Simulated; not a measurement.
# Bi6Ba2YRu, a composed functional: a self-consistent calculation at fixed positions

Program: an electronic-structure code (development build), plane waves with its own PAW datasets. The cell is a known structure type with other elements put in, at an estimated volume. It was generated, and needn't be a real material.

## Input

Lengths are in Å, energies in eV and positions fractional. Keys for the starting density, mixing and convergence are left out.

```yaml
crystal:
  lattice:
    - [0.0, 5.170575, 5.170575]
    - [5.170575, 0.0, 5.170575]
    - [5.170575, 5.170575, 0.0]
  atoms:
    - { symbol: Bi, position: [0.7343, 0.2657, 0.2657] }
    - { symbol: Bi, position: [0.2657, 0.7343, 0.2657] }
    - { symbol: Bi, position: [0.2657, 0.7343, 0.7343] }
    - { symbol: Bi, position: [0.7343, 0.2657, 0.7343] }
    - { symbol: Bi, position: [0.2657, 0.2657, 0.7343] }
    - { symbol: Bi, position: [0.7343, 0.7343, 0.2657] }
    - { symbol: Ba, position: [0.25, 0.25, 0.25] }
    - { symbol: Ba, position: [0.75, 0.75, 0.75] }
    - { symbol: "Y", position: [0.0, 0.0, 0.0] }
    - { symbol: Ru, position: [0.5, 0.5, 0.5] }
kpoints:
  mp_grid: { grid: [3, 3, 3], shift: [0.0, 0.0, 0.0] }
magnetization:
  spin_polarized: false
scf:
  occupations: { method: fermi_dirac }
  lower_state_search: "off"
hamiltonian:
  pseudopotentials: { kind: paw }
  xc: { exchange: r2scan, correlation: pbe }
basis:
  ecutwfc: 500
```

## Result

- Free energy: -96131.4121 eV per cell, -9613.1412 eV per atom (its zero depends on the PAW datasets)
- Energy extrapolated to zero smearing: -96131.3135 eV per cell
- Valence electrons: 137
- k-points at the start of the run: 4
- Spin: not polarised

Electrons near each atom are the smooth valence density's integral over a sphere (radii in Å: Bi 1.40, Ba 1.40, Y 1.40, Ru 1.40). The spheres may overlap, only waves up to 11 Å⁻¹ are summed, and the values aren't ionic charges.

| Atom | Electrons |
|---|---|
| Bi 1 | 13.12 |
| Bi 2 | 13.12 |
| Bi 3 | 13.12 |
| Bi 4 | 13.12 |
| Bi 5 | 13.12 |
| Bi 6 | 13.12 |
| Ba 7 | 7.39 |
| Ba 8 | 7.39 |
| Y 9 | 9.37 |
| Ru 10 | 16.34 |

Long-wave Fourier components of the smooth valence density, as its integral over the cell times exp(-iG·r), in electrons:

| h k l | d, Å | Re | Im |
|---|---|---|---|
| 0 0 1 | 5.971 | -12.5 | 0.00 |
| 0 1 0 | 5.971 | -12.5 | 0.00 |
| 1 0 0 | 5.971 | -12.5 | 0.00 |
| 1 1 1 | 5.971 | -12.5 | 0.00 |
| 0 1 1 | 5.171 | 32.6 | 0.00 |
| 1 0 1 | 5.171 | 32.6 | 0.00 |
| 1 1 0 | 5.171 | 32.6 | 0.00 |
| 0 1 -1 | 3.656 | 8.67 | 0.00 |
| 1 0 -1 | 3.656 | 8.67 | 0.00 |
| 1 1 2 | 3.656 | 8.67 | 0.00 |
| 1 2 1 | 3.656 | 8.67 | 0.00 |
| 1 -1 0 | 3.656 | 8.67 | 0.00 |
| 2 1 1 | 3.656 | 8.67 | 0.00 |
| 0 1 2 | 3.118 | -3.22 | 0.00 |

This state isn't known to be the ground state.
